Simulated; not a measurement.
# Ir8Er4, PBE: a self-consistent calculation at fixed positions

Program: an electronic-structure code (development build), plane waves with its own PAW datasets. The cell is a known structure type with other elements put in, then strained and with its atoms displaced. It was generated, and needn't be a real material.

## Input

Lengths are in Å, energies in eV and positions fractional. Keys for the starting density, mixing and convergence are left out.

```yaml
crystal:
  lattice:
    - [5.391879, -0.046936, -0.009482]
    - [-2.736588, 4.586691, 0.001194]
    - [-0.015496, -0.006694, 8.667016]
  atoms:
    - { symbol: Ir, position: [0.015823, 0.022718, 0.975874] }
    - { symbol: Ir, position: [0.974334, 0.008169, 0.494315] }
    - { symbol: Er, position: [0.325263, 0.673522, 0.084501] }
    - { symbol: Er, position: [0.684969, 0.362381, 0.579302] }
    - { symbol: Er, position: [0.330084, 0.664033, 0.437399] }
    - { symbol: Er, position: [0.628489, 0.295904, 0.931352] }
    - { symbol: Ir, position: [0.833843, 0.640264, 0.242159] }
    - { symbol: Ir, position: [0.169363, 0.84689, 0.741183] }
    - { symbol: Ir, position: [0.339954, 0.168172, 0.242698] }
    - { symbol: Ir, position: [0.204246, 0.353519, 0.746585] }
    - { symbol: Ir, position: [0.88098, 0.194012, 0.243175] }
    - { symbol: Ir, position: [0.682416, 0.811147, 0.778734] }
kpoints:
  mp_grid: { grid: [4, 4, 2], shift: [0.0, 0.0, 0.5] }
magnetization:
  spin_polarized: false
scf:
  occupations: { method: fermi_dirac }
  lower_state_search: "off"
hamiltonian:
  pseudopotentials: { kind: paw }
  xc: pbe
basis:
  ecutwfc: 420
```

## Result

- Free energy: -143832.7063 eV per cell, -11986.0589 eV per atom (its zero depends on the PAW datasets)
- Energy extrapolated to zero smearing: -143831.5663 eV per cell
- Valence electrons: 224
- k-points at the start of the run: 16
- Spin: not polarised

Electrons near each atom are the smooth valence density's integral over a sphere (radii in Å: Ir 1.40, Er 1.40). The spheres may overlap, only waves up to 11 Å⁻¹ are summed, and the values aren't ionic charges.

| Atom | Electrons |
|---|---|
| Ir 1 | 16.36 |
| Ir 2 | 16.04 |
| Er 3 | 20.17 |
| Er 4 | 20.14 |
| Er 5 | 20.12 |
| Er 6 | 20.20 |
| Ir 7 | 16.10 |
| Ir 8 | 16.20 |
| Ir 9 | 16.13 |
| Ir 10 | 16.25 |
| Ir 11 | 16.20 |
| Ir 12 | 16.37 |

Long-wave Fourier components of the smooth valence density, as its integral over the cell times exp(-iG·r), in electrons:

| h k l | d, Å | Re | Im |
|---|---|---|---|
| 0 0 1 | 8.667 | 2.99 | 1.71 |
| 1 -1 0 | 4.678 | 7.28 | -1.76 |
| 1 0 0 | 4.606 | 4.20 | -4.48 |
| 0 1 0 | 4.563 | -0.57 | -3.30 |
| 0 0 2 | 4.333 | -9.55 | -0.54 |
| 1 -1 -1 | 4.120 | -6.90 | -10.0 |
| 1 -1 1 | 4.113 | 7.73 | 5.35 |
| 1 0 -1 | 4.074 | 0.45 | 2.10 |
| 1 0 1 | 4.061 | -10.3 | -5.69 |
| 0 1 -1 | 4.040 | 5.13 | -7.01 |
| 0 1 1 | 4.035 | 8.95 | -0.73 |
| 1 -1 -2 | 3.183 | -6.08 | -3.18 |
| 1 -1 2 | 3.175 | -15.2 | 13.6 |
| 1 0 -2 | 3.162 | -6.44 | 3.43 |

This state isn't known to be the ground state.
